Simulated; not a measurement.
# O5GaN8, r2SCAN: a self-consistent calculation at fixed positions

Program: an electronic-structure code (development build), plane waves with its own PAW datasets. The cell is a crystal's, with a point defect. It was generated, and needn't be a real material.

## Input

Lengths are in Å, energies in eV and positions fractional. Keys for the starting density, mixing and convergence are left out.

```yaml
crystal:
  lattice:
    - [-2.943933, 2.940778, 2.905854]
    - [2.95771, -2.930798, 2.90965]
    - [2.97833, 2.965195, -2.895874]
  atoms:
    - { symbol: O, position: [0.267925, 0.662979, 0.37552] }
    - { symbol: O, position: [0.37058, 0.25753, 0.621757] }
    - { symbol: Ga, position: [0.754849, 0.924362, 0.166095] }
    - { symbol: O, position: [0.128731, 0.784705, 0.871245] }
    - { symbol: O, position: [0.637878, 0.371294, 0.241889] }
    - { symbol: O, position: [0.856848, 0.125303, 0.736414] }
    - { symbol: "N", position: [0.181885, 0.170682, 0.1732] }
    - { symbol: "N", position: [0.86899, 0.503911, 0.004877] }
    - { symbol: "N", position: [0.459138, 0.985523, 0.347852] }
    - { symbol: "N", position: [0.995892, 0.871334, 0.511367] }
    - { symbol: "N", position: [0.366111, 0.512769, 0.00281] }
    - { symbol: "N", position: [0.63391, 0.634224, 0.607943] }
    - { symbol: "N", position: [0.044081, 0.383018, 0.489751] }
    - { symbol: "N", position: [0.502301, 0.97488, 0.840397] }
kpoints:
  mp_grid: { grid: [4, 4, 4], shift: [0.0, 0.5, 0.0] }
magnetization:
  spin_polarized: false
scf:
  occupations: { method: fermi_dirac }
  lower_state_search: "off"
hamiltonian:
  pseudopotentials: { kind: paw }
  xc: r2scan
basis:
  ecutwfc: 500
```

## Result

- Free energy: -9654.2037 eV per cell, -689.5860 eV per atom (its zero depends on the PAW datasets)
- Energy extrapolated to zero smearing: -9654.0795 eV per cell
- Valence electrons: 83
- k-points at the start of the run: 32
- Spin: not polarised

Electrons near each atom are the smooth valence density's integral over a sphere (radii in Å: O 0.95, Ga 1.40, N 1.02). The spheres may overlap, only waves up to 11 Å⁻¹ are summed, and the values aren't ionic charges.

| Atom | Electrons |
|---|---|
| O 1 | 5.44 |
| O 2 | 5.37 |
| Ga 3 | 13.32 |
| O 4 | 5.35 |
| O 5 | 5.36 |
| O 6 | 5.36 |
| N 7 | 4.40 |
| N 8 | 4.29 |
| N 9 | 4.52 |
| N 10 | 4.45 |
| N 11 | 4.39 |
| N 12 | 4.31 |
| N 13 | 4.45 |
| N 14 | 4.50 |

Long-wave Fourier components of the smooth valence density, as its integral over the cell times exp(-iG·r), in electrons:

| h k l | d, Å | Re | Im |
|---|---|---|---|
| 0 0 1 | 4.211 | 0.10 | -6.51 |
| 0 1 0 | 4.164 | 6.66 | 2.77 |
| 1 -1 0 | 4.162 | 1.60 | 5.31 |
| 1 0 0 | 4.151 | -1.26 | 3.38 |
| 1 0 -1 | 4.144 | -4.57 | 3.01 |
| 0 1 -1 | 4.137 | 0.56 | 4.18 |
| 1 -1 -1 | 2.968 | -4.81 | 3.00 |
| 1 -1 1 | 2.953 | 3.03 | -0.28 |
| 1 1 -1 | 2.908 | -2.87 | -0.10 |
| 0 1 1 | 2.427 | 3.60 | 1.39 |
| 1 0 1 | 2.421 | 4.58 | 7.50 |
| 1 0 -2 | 2.417 | -6.06 | -8.49 |
| 0 1 -2 | 2.411 | -4.04 | 6.97 |
| 1 -2 0 | 2.406 | 3.22 | 9.79 |

This state isn't known to be the ground state.
